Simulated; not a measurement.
# Ag3BO3, r2SCAN: a self-consistent calculation at fixed positions

Program: an electronic-structure code (development build), plane waves with its own PAW datasets. The cell is a known structure type with other elements put in, at an estimated volume, with no exact symmetry. It was generated, and needn't be a real material.

## Input

Lengths are in Å, energies in eV and positions fractional. Keys for the starting density, mixing and convergence are left out.

```yaml
crystal:
  lattice:
    - [4.86949567, 2.78835473, 1.11743607]
    - [-4.87987109, 2.8082127, 1.11266248]
    - [0.01201003, -5.59331312, 1.10681904]
  atoms:
    - { symbol: Ag, position: [0.491864, 0.504159, 0.993484] }
    - { symbol: Ag, position: [9.4e-05, 0.500992, 0.499994] }
    - { symbol: Ag, position: [0.517142, 0.010796, 0.5171] }
    - { symbol: B, position: [0.007005, 0.009077, 0.006961] }
    - { symbol: O, position: [0.863931, 0.13274, 4.2e-05] }
    - { symbol: O, position: [0.00239, 0.855788, 0.134027] }
    - { symbol: O, position: [0.128966, 0.995494, 0.858078] }
kpoints:
  mp_grid: { grid: [6, 6, 6], shift: [0.0, 0.5, 0.0] }
magnetization:
  spin_polarized: false
scf:
  occupations: { method: fermi_dirac, width: 0.1111 }
  lower_state_search: "off"
hamiltonian:
  pseudopotentials: { kind: paw }
  xc: r2scan
basis:
  ecutwfc: 500
```

## Result

- Free energy: -24672.7855 eV per cell, -3524.6836 eV per atom (its zero depends on the PAW datasets)
- Energy extrapolated to zero smearing: -24672.7763 eV per cell
- Valence electrons: 78
- k-points at the start of the run: 108
- Spin: not polarised

Electrons near each atom are the smooth valence density's integral over a sphere (radii in Å: Ag 1.40, B 1.15, O 0.95). The spheres may overlap, only waves up to 11 Å⁻¹ are summed, and the values aren't ionic charges.

| Atom | Electrons |
|---|---|
| Ag 1 | 18.05 |
| Ag 2 | 18.08 |
| Ag 3 | 18.10 |
| B 4 | 6.03 |
| O 5 | 5.97 |
| O 6 | 5.89 |
| O 7 | 5.94 |

Long-wave Fourier components of the smooth valence density, as its integral over the cell times exp(-iG·r), in electrons:

| h k l | d, Å | Re | Im |
|---|---|---|---|
| 1 -1 0 | 4.875 | -7.74 | -1.14 |
| 0 1 -1 | 4.861 | -7.73 | -2.45 |
| 1 0 -1 | 4.844 | -7.46 | 2.51 |
| 1 0 0 | 3.104 | -0.80 | 0.73 |
| 0 1 0 | 3.104 | -1.18 | -0.17 |
| 0 0 1 | 3.099 | -1.06 | 2.02 |
| 1 -2 1 | 2.815 | -14.0 | -2.16 |
| 2 -1 -1 | 2.805 | -13.8 | -0.92 |
| 1 1 -2 | 2.797 | -13.9 | -1.04 |
| 1 -1 1 | 2.618 | 37.7 | -0.03 |
| 1 1 -1 | 2.614 | 38.0 | -1.03 |
| 1 -1 -1 | 2.612 | 37.9 | 0.98 |
| 2 -2 0 | 2.437 | 27.3 | -7.50 |
| 0 2 -2 | 2.430 | 27.9 | -9.68 |

This state isn't known to be the ground state.
